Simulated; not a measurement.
# ThTi2O6, revPBE: a self-consistent calculation at fixed positions

Program: an electronic-structure code (development build), plane waves with its own PAW datasets. The cell is a known structure type with other elements put in, then strained and with its atoms displaced. It was generated, and needn't be a real material.

## Input

Lengths are in Å, energies in eV and positions fractional. Keys for the starting density, mixing and convergence are left out.

```yaml
crystal:
  lattice:
    - [0.004245, 3.803797, 0.117996]
    - [4.8472, -1.89645, -0.013004]
    - [-1.555273, 1.710064, -6.297049]
  atoms:
    - { symbol: Th, position: [0.996818, 0.009802, 0.989623] }
    - { symbol: Ti, position: [0.817385, 0.258015, 0.597888] }
    - { symbol: Ti, position: [0.18463, 0.745328, 0.389539] }
    - { symbol: O, position: [0.971191, 0.640002, 0.685509] }
    - { symbol: O, position: [0.017418, 0.353065, 0.321294] }
    - { symbol: O, position: [0.652011, 0.213016, 0.880937] }
    - { symbol: O, position: [0.331381, 0.781477, 0.118603] }
    - { symbol: O, position: [0.259992, 0.147996, 0.586161] }
    - { symbol: O, position: [0.698842, 0.845094, 0.412142] }
kpoints:
  mp_grid: { grid: [5, 4, 3], shift: [0.5, 0.5, 0.5] }
magnetization:
  spin_polarized: false
scf:
  occupations: { method: fermi_dirac, width: 0.0144 }
  lower_state_search: "off"
hamiltonian:
  pseudopotentials: { kind: paw }
  xc: revpbe
basis:
  ecutwfc: 420
```

## Result

- Free energy: -21678.9161 eV per cell, -2408.7685 eV per atom (its zero depends on the PAW datasets)
- Energy extrapolated to zero smearing: -21678.9161 eV per cell
- Valence electrons: 72
- k-points at the start of the run: 30
- Spin: not polarised

Electrons near each atom are the smooth valence density's integral over a sphere (radii in Å: Th 1.40, Ti 1.40, O 0.95). The spheres may overlap, only waves up to 11 Å⁻¹ are summed, and the values aren't ionic charges.

| Atom | Electrons |
|---|---|
| Th 1 | 8.56 |
| Ti 2 | 12.16 |
| Ti 3 | 12.21 |
| O 4 | 5.79 |
| O 5 | 5.79 |
| O 6 | 5.76 |
| O 7 | 5.74 |
| O 8 | 5.76 |
| O 9 | 5.77 |

Long-wave Fourier components of the smooth valence density, as its integral over the cell times exp(-iG·r), in electrons:

| h k l | d, Å | Re | Im |
|---|---|---|---|
| 0 0 1 | 6.332 | -13.6 | 0.00 |
| 0 1 0 | 4.699 | 8.26 | -0.39 |
| 0 1 -1 | 4.319 | -8.61 | -0.13 |
| 1 0 0 | 3.516 | 14.1 | -0.11 |
| 1 -1 1 | 3.439 | 16.1 | 0.59 |
| 0 1 1 | 3.393 | 17.7 | 0.42 |
| 1 -1 0 | 3.375 | -17.1 | 0.67 |
| 1 0 1 | 3.257 | -16.8 | 0.26 |
| 0 0 2 | 3.166 | 6.92 | 1.20 |
| 0 1 -2 | 2.991 | 16.0 | -2.11 |
| 1 0 -1 | 2.919 | 3.08 | -0.76 |
| 1 -1 2 | 2.761 | 1.46 | 0.64 |
| 1 -1 -1 | 2.664 | -5.09 | -1.68 |
| 1 0 2 | 2.520 | -4.11 | -0.15 |

This state isn't known to be the ground state.
